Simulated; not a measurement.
# O4Se4TiGd4, PBE: a self-consistent calculation at fixed positions

Program: an electronic-structure code (development build), plane waves with its own PAW datasets. The cell is strained, with displaced atoms. It was generated, and needn't be a real material.

## Input

Lengths are in Å, energies in eV and positions fractional. Keys for the starting density, mixing and convergence are left out.

```yaml
crystal:
  lattice:
    - [-0.00043, 3.684506, 0.000864]
    - [7.737687, -1.843156, -0.003253]
    - [-3.350646, 1.840676, -8.390701]
  atoms:
    - { symbol: O, position: [0.315459, 0.054083, 0.413477] }
    - { symbol: O, position: [0.687122, 0.950713, 0.585804] }
    - { symbol: Se, position: [0.640304, 0.233979, 0.978343] }
    - { symbol: Se, position: [0.364384, 0.768626, 0.019355] }
    - { symbol: Se, position: [0.133488, 0.590387, 0.369541] }
    - { symbol: Se, position: [0.852982, 0.393289, 0.628406] }
    - { symbol: Ti, position: [0.013701, 0.996174, 0.99995] }
    - { symbol: Gd, position: [0.476475, 0.283662, 0.32964] }
    - { symbol: Gd, position: [0.539935, 0.719952, 0.652874] }
    - { symbol: O, position: [0.982553, 0.11875, 0.215419] }
    - { symbol: O, position: [0.052291, 0.885978, 0.776521] }
    - { symbol: Gd, position: [0.771487, 0.882546, 0.326567] }
    - { symbol: Gd, position: [0.183935, 0.115725, 0.66721] }
kpoints:
  mp_grid: { grid: [5, 3, 2], shift: [0.5, 0.5, 0.0] }
magnetization:
  spin_polarized: false
scf:
  occupations: { method: fermi_dirac }
  lower_state_search: "off"
hamiltonian:
  pseudopotentials: { kind: paw }
  xc: pbe
basis:
  ecutwfc: 420
```

## Result

- Free energy: -63968.2231 eV per cell, -4920.6325 eV per atom (its zero depends on the PAW datasets)
- Energy extrapolated to zero smearing: -63966.7384 eV per cell
- Valence electrons: 172
- k-points at the start of the run: 16
- Spin: not polarised

Electrons near each atom are the smooth valence density's integral over a sphere (radii in Å: O 0.95, Se 1.40, Ti 1.40, Gd 1.40). The spheres may overlap, only waves up to 11 Å⁻¹ are summed, and the values aren't ionic charges.

| Atom | Electrons |
|---|---|
| O 1 | 5.77 |
| O 2 | 5.81 |
| Se 3 | 15.04 |
| Se 4 | 15.07 |
| Se 5 | 15.13 |
| Se 6 | 15.08 |
| Ti 7 | 11.62 |
| Gd 8 | 16.04 |
| Gd 9 | 16.05 |
| O 10 | 5.79 |
| O 11 | 5.76 |
| Gd 12 | 16.03 |
| Gd 13 | 16.13 |

Long-wave Fourier components of the smooth valence density, as its integral over the cell times exp(-iG·r), in electrons:

| h k l | d, Å | Re | Im |
|---|---|---|---|
| 0 0 1 | 8.392 | -20.7 | -1.13 |
| 0 1 0 | 7.187 | 26.6 | -1.12 |
| 0 1 -1 | 6.856 | 15.5 | -1.33 |
| 0 1 1 | 4.670 | 12.2 | 1.11 |
| 0 1 -2 | 4.403 | 2.00 | 3.64 |
| 0 0 2 | 4.196 | 2.05 | -1.96 |
| 0 2 -1 | 3.861 | -17.9 | 1.59 |
| 0 2 0 | 3.593 | -18.2 | 1.86 |
| 1 0 0 | 3.558 | -3.47 | 1.26 |
| 1 -1 1 | 3.558 | -7.04 | -1.72 |
| 1 -1 0 | 3.428 | -1.17 | 1.18 |
| 0 2 -2 | 3.428 | -1.68 | -3.99 |
| 1 0 1 | 3.427 | -6.19 | 0.67 |
| 0 1 2 | 3.151 | 1.48 | 0.21 |

This state isn't known to be the ground state.
